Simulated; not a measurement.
# Au2Sb4, r2SCAN: a self-consistent calculation at fixed positions

Program: an electronic-structure code (development build), plane waves with its own PAW datasets. The cell is a known structure type with other elements put in, at an estimated volume. It was generated, and needn't be a real material.

## Input

Lengths are in Å, energies in eV and positions fractional. Keys for the starting density, mixing and convergence are left out.

```yaml
crystal:
  lattice:
    - [6.291763, 0.0, 0.0]
    - [0.0, 7.175167, 0.0]
    - [0.0, 0.0, 3.414932]
  atoms:
    - { symbol: Au, position: [0.0, 0.0, 0.0] }
    - { symbol: Au, position: [0.5, 0.5, 0.5] }
    - { symbol: Sb, position: [0.1764, 0.3638, 0.0] }
    - { symbol: Sb, position: [0.8236, 0.6362, 0.0] }
    - { symbol: Sb, position: [0.6764, 0.1362, 0.5] }
    - { symbol: Sb, position: [0.3236, 0.8638, 0.5] }
kpoints:
  mp_grid: { grid: [3, 3, 5], shift: [0.0, 0.0, 0.5] }
magnetization:
  spin_polarized: false
scf:
  occupations: { method: gaussian, width: 0.0555 }
  lower_state_search: "off"
hamiltonian:
  pseudopotentials: { kind: paw }
  xc: r2scan
basis:
  ecutwfc: 500
```

## Result

- Free energy: -52323.0177 eV per cell, -8720.5029 eV per atom (its zero depends on the PAW datasets)
- Energy extrapolated to zero smearing: -52323.0149 eV per cell
- Valence electrons: 98
- k-points at the start of the run: 12
- Spin: not polarised

Electrons near each atom are the smooth valence density's integral over a sphere (radii in Å: Au 1.40, Sb 1.40). The spheres may overlap, only waves up to 11 Å⁻¹ are summed, and the values aren't ionic charges.

| Atom | Electrons |
|---|---|
| Au 1 | 17.91 |
| Au 2 | 17.91 |
| Sb 3 | 13.01 |
| Sb 4 | 13.01 |
| Sb 5 | 13.01 |
| Sb 6 | 13.01 |

Long-wave Fourier components of the smooth valence density, as the integral over the cell of the density times exp(-iG·r), in electrons:

| h k l | d, Å | Re | Im |
|---|---|---|---|
| 1 1 0 | 4.731 | 17.2 | 0.00 |
| 1 -1 0 | 4.731 | 17.2 | 0.00 |
| 0 2 0 | 3.588 | 21.2 | 0.00 |
| 2 0 0 | 3.146 | 2.32 | 0.00 |
| 1 2 0 | 3.116 | 32.3 | 0.00 |
| 1 -2 0 | 3.116 | -32.3 | 0.00 |
| 0 1 1 | 3.083 | 0.31 | 0.00 |
| 0 1 -1 | 3.083 | 0.31 | 0.00 |
| 1 0 1 | 3.001 | 39.3 | 0.00 |
| 1 0 -1 | 3.001 | 39.3 | 0.00 |
| 2 1 0 | 2.881 | -20.7 | 0.00 |
| 2 -1 0 | 2.881 | 20.7 | 0.00 |
| 1 1 1 | 2.769 | -22.3 | 0.00 |
| 1 1 -1 | 2.769 | -22.3 | 0.00 |

This state isn't known to be the ground state.
